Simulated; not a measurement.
# K2La2Ti2O8, r2SCAN +U: a self-consistent calculation at fixed positions

Program: an electronic-structure code (development build), plane waves with its own PAW datasets. The cell matches entry 2229871 of the Crystallography Open Database, at 0.989 times its volume per atom.

## Input

Lengths are in Å, energies in eV and positions fractional. Keys for the starting density, mixing and convergence are left out.

```yaml
crystal:
  lattice:
    - [3.827953, 0.0, 0.0]
    - [0.0, 3.827953, 0.0]
    - [0.0, 0.0, 13.421825]
  atoms:
    - { symbol: K, position: [0.25, 0.25, 0.595] }
    - { symbol: K, position: [0.75, 0.75, 0.405] }
    - { symbol: La, position: [0.25, 0.25, 0.89446] }
    - { symbol: La, position: [0.75, 0.75, 0.10554] }
    - { symbol: Ti, position: [0.75, 0.75, 0.74203] }
    - { symbol: Ti, position: [0.25, 0.25, 0.25797] }
    - { symbol: O, position: [0.75, 0.25, 0.7723] }
    - { symbol: O, position: [0.25, 0.75, 0.7723] }
    - { symbol: O, position: [0.25, 0.75, 0.2277] }
    - { symbol: O, position: [0.75, 0.25, 0.2277] }
    - { symbol: O, position: [0.25, 0.25, 0.3897] }
    - { symbol: O, position: [0.75, 0.75, 0.6103] }
    - { symbol: O, position: [0.25, 0.25, 0.0681] }
    - { symbol: O, position: [0.75, 0.75, 0.9319] }
kpoints:
  mp_grid: { grid: [5, 5, 2], shift: [0.5, 0.5, 0.0] }
magnetization:
  spin_polarized: false
scf:
  occupations: { method: fermi_dirac }
  lower_state_search: "off"
hamiltonian:
  pseudopotentials: { kind: paw }
  xc: r2scan
  hubbard:
    projectors: all-electron-ortho-atomic
    sites: [{ species: Ti, l: d, u_eff: 4.19 }]
basis:
  ecutwfc: 500
```

## Result

- Free energy: -25189.4726 eV per cell, -1799.2480 eV per atom (its zero depends on the PAW datasets)
- Energy extrapolated to zero smearing: -25189.4726 eV per cell
- Valence electrons: 112
- k-points at the start of the run: 12
- Spin: not polarised

Electrons near each atom are the smooth valence density's integral over a sphere (radii in Å: K 1.40, La 1.40, Ti 1.40, O 0.95). The spheres may overlap, only waves up to 11 Å⁻¹ are summed, and the values aren't ionic charges.

| Atom | Electrons |
|---|---|
| K 1 | 7.89 |
| K 2 | 7.89 |
| La 3 | 8.22 |
| La 4 | 8.22 |
| Ti 5 | 12.05 |
| Ti 6 | 12.05 |
| O 7 | 5.83 |
| O 8 | 5.83 |
| O 9 | 5.83 |
| O 10 | 5.83 |
| O 11 | 5.73 |
| O 12 | 5.73 |
| O 13 | 5.67 |
| O 14 | 5.67 |

Eigenvalues of the Hubbard occupation matrices (for one spin):

- Ti 5 3d: 0.13 0.19 0.19 0.26 0.30
- Ti 6 3d: 0.13 0.19 0.19 0.26 0.30

Long-wave Fourier components of the smooth valence density, as its integral over the cell times exp(-iG·r), in electrons:

| h k l | d, Å | Re | Im |
|---|---|---|---|
| 0 0 1 | 13.422 | 5.79 | 0.00 |
| 0 0 2 | 6.711 | -23.3 | 0.00 |
| 0 0 3 | 4.474 | -0.14 | 0.00 |
| 0 1 1 | 3.681 | -13.7 | 0.00 |
| 0 1 -1 | 3.681 | 13.7 | 0.00 |
| 1 0 1 | 3.681 | -13.7 | 0.00 |
| 1 0 -1 | 3.681 | 13.7 | 0.00 |
| 0 0 4 | 3.356 | 4.36 | 0.00 |
| 0 1 2 | 3.325 | 2.71 | 0.00 |
| 0 1 -2 | 3.325 | -2.71 | 0.00 |
| 1 0 2 | 3.325 | 2.71 | 0.00 |
| 1 0 -2 | 3.325 | -2.71 | 0.00 |
| 0 1 3 | 2.909 | 13.8 | 0.00 |
| 0 1 -3 | 2.909 | -13.8 | 0.00 |

This state isn't known to be the ground state.
